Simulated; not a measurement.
# Sm2K2Nb4, r2SCAN: a self-consistent calculation at fixed positions

Program: an electronic-structure code (development build), plane waves with its own PAW datasets. The cell is a known structure type with other elements put in, at an estimated volume. It was generated, and needn't be a real material.

## Input

Lengths are in Å, energies in eV and positions fractional. Keys for the starting density, mixing and convergence are left out.

```yaml
crystal:
  lattice:
    - [0.0, 7.03520271, 0.0]
    - [-2.03088916, 1.17253378, 7.06980017]
    - [2.03088916, 1.17253378, 7.06980017]
  atoms:
    - { symbol: Sm, position: [0.25, 0.25, 0.25] }
    - { symbol: Sm, position: [0.75, 0.75, 0.75] }
    - { symbol: K, position: [0.0, 0.0, 0.0] }
    - { symbol: K, position: [0.5, 0.5, 0.5] }
    - { symbol: Nb, position: [0.38191, 0.85427, 0.85427] }
    - { symbol: Nb, position: [0.88191, 0.35427, 0.35427] }
    - { symbol: Nb, position: [0.11809, 0.64573, 0.64573] }
    - { symbol: Nb, position: [0.61809, 0.14573, 0.14573] }
kpoints:
  mp_grid: { grid: [3, 5, 5], shift: [0.0, 0.0, 0.0] }
magnetization:
  spin_polarized: true
scf:
  occupations: { method: fermi_dirac, width: 0.0267 }
hamiltonian:
  pseudopotentials: { kind: paw }
  xc: r2scan
basis:
  ecutwfc: 500
```

## Result

- Free energy: -37839.7092 eV per cell, -4729.9637 eV per atom (its zero depends on the PAW datasets)
- Energy extrapolated to zero smearing: -37839.6975 eV per cell
- Valence electrons: 102
- k-points at the start of the run: 38 (the crystal's symmetry wasn't imposed)
- Spin: collinear
- Total spin moment of the cell: about 0.0 μB

Electrons near each atom are the smooth valence density's integral over a sphere (radii in Å: Sm 1.40, K 1.40, Nb 1.40). The spheres may overlap, only waves up to 11 Å⁻¹ are summed, and the values aren't ionic charges. The spin moments are the program's own, from other spheres that don't overlap.

| Atom | Electrons | Spin moment, μB |
|---|---|---|
| Sm 1 | 14.25 | 5.47 |
| Sm 2 | 14.26 | -5.47 |
| K 3 | 8.02 | 0.05 |
| K 4 | 8.02 | -0.06 |
| Nb 5 | 11.35 | -1.56 |
| Nb 6 | 11.35 | 1.55 |
| Nb 7 | 11.36 | 1.77 |
| Nb 8 | 11.36 | -1.72 |

Long-wave Fourier components of the smooth valence density, as its integral over the cell times exp(-iG·r), in electrons:

| h k l | d, Å | Re | Im |
|---|---|---|---|
| 0 1 1 | 7.070 | -24.3 | 0.02 |
| 0 2 2 | 3.535 | 3.98 | 0.01 |
| 1 0 1 | 3.470 | -5.77 | 0.06 |
| 1 1 0 | 3.470 | -5.76 | 0.06 |
| 2 0 0 | 3.470 | -5.81 | 0.09 |
| 1 0 -1 | 3.339 | 0.45 | 0.01 |
| 1 -1 0 | 3.339 | 0.44 | 0.01 |
| 2 1 1 | 3.339 | 0.40 | 0.09 |
| 1 1 2 | 2.931 | 51.4 | -0.05 |
| 1 2 1 | 2.931 | 51.4 | -0.05 |
| 2 -1 -1 | 2.931 | 51.2 | -0.10 |
| 1 -2 -1 | 2.708 | 3.92 | 0.01 |
| 1 -1 -2 | 2.708 | 3.92 | 0.01 |
| 2 2 2 | 2.708 | 3.93 | 0.09 |

This state isn't known to be the ground state. An open f shell has many self-consistent states, and a run often ends in a higher one.
